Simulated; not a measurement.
# Pt2F12Zn2, r2SCAN: a self-consistent calculation at fixed positions

Program: an electronic-structure code (development build), plane waves with its own PAW datasets. The cell is a slab in vacuum. It was generated, and needn't be a real material.

## Input

Lengths are in Å, energies in eV and positions fractional. Keys for the starting density, mixing and convergence are left out.

```yaml
crystal:
  lattice:
    - [5.498434, 0.0, 0.0]
    - [-0.928131, 7.34752, 0.0]
    - [0.0, 0.0, 21.59634311]
  atoms:
    - { symbol: Pt, position: [0.143064, 0.154276, 0.41780872] }
    - { symbol: Pt, position: [0.644406, 0.637224, 0.53711748] }
    - { symbol: F, position: [0.358189, 0.068129, 0.48689519] }
    - { symbol: F, position: [0.853023, 0.581029, 0.60641485] }
    - { symbol: F, position: [0.947383, 0.687411, 0.48865311] }
    - { symbol: F, position: [0.440826, 0.195607, 0.60355586] }
    - { symbol: F, position: [0.144775, 0.912856, 0.39358515] }
    - { symbol: F, position: [0.65359, 0.411, 0.51166296] }
    - { symbol: F, position: [0.456552, 0.706789, 0.47089115] }
    - { symbol: F, position: [0.955791, 0.209709, 0.58225105] }
    - { symbol: F, position: [0.878172, 0.089701, 0.4604781] }
    - { symbol: F, position: [0.340944, 0.602954, 0.58321822] }
    - { symbol: F, position: [0.12448, 0.415884, 0.45133105] }
    - { symbol: F, position: [0.632464, 0.871324, 0.56061695] }
    - { symbol: Zn, position: [0.148778, 0.647325, 0.42210382] }
    - { symbol: Zn, position: [0.641536, 0.128281, 0.53546012] }
kpoints:
  mp_grid: { grid: [4, 3, 1], shift: [0.0, 0.5, 0.0] }
magnetization:
  spin_polarized: false
scf:
  occupations: { method: fermi_dirac, width: 0.0114 }
  lower_state_search: "off"
hamiltonian:
  pseudopotentials: { kind: paw }
  xc: r2scan
efield:
  axis: 3
  dipole_correction: true
  amplitude: -0.243
basis:
  ecutwfc: 500
```

## Result

- Free energy: -41426.6430 eV per cell, -2589.1652 eV per atom (its zero depends on the PAW datasets)
- Energy extrapolated to zero smearing: -41426.6362 eV per cell
- Valence electrons: 144
- k-points at the start of the run: 7
- Spin: not polarised

Electrons near each atom are the smooth valence density's integral over a sphere (radii in Å: Pt 1.40, F 0.96, Zn 1.40). The spheres may overlap, only waves up to 11 Å⁻¹ are summed, and the values aren't ionic charges.

| Atom | Electrons |
|---|---|
| Pt 1 | 17.51 |
| Pt 2 | 18.14 |
| F 3 | 6.72 |
| F 4 | 6.61 |
| F 5 | 6.79 |
| F 6 | 6.55 |
| F 7 | 6.80 |
| F 8 | 6.86 |
| F 9 | 6.81 |
| F 10 | 6.53 |
| F 11 | 6.86 |
| F 12 | 6.64 |
| F 13 | 6.73 |
| F 14 | 6.83 |
| Zn 15 | 11.70 |
| Zn 16 | 11.66 |

Long-wave Fourier components of the smooth valence density, as its integral over the cell times exp(-iG·r), in electrons:

| h k l | d, Å | Re | Im |
|---|---|---|---|
| 0 0 1 | 21.596 | -131 | 0.90 |
| 0 0 2 | 10.798 | 96.2 | -1.34 |
| 0 1 0 | 7.348 | -1.17 | 1.74 |
| 0 0 3 | 7.199 | -51.5 | 1.10 |
| 0 1 1 | 6.956 | 1.37 | -10.6 |
| 0 1 -1 | 6.956 | 2.00 | 5.94 |
| 0 1 2 | 6.075 | -1.72 | 16.6 |
| 0 1 -2 | 6.075 | -4.10 | -9.12 |
| 1 0 0 | 5.455 | 1.59 | -1.09 |
| 0 0 4 | 5.399 | 10.3 | -0.34 |
| 1 0 1 | 5.289 | -19.3 | -18.3 |
| 1 0 -1 | 5.289 | 20.7 | 15.1 |
| 0 1 3 | 5.142 | 1.34 | -17.4 |
| 0 1 -3 | 5.142 | 6.91 | 6.63 |

This state isn't known to be the ground state.
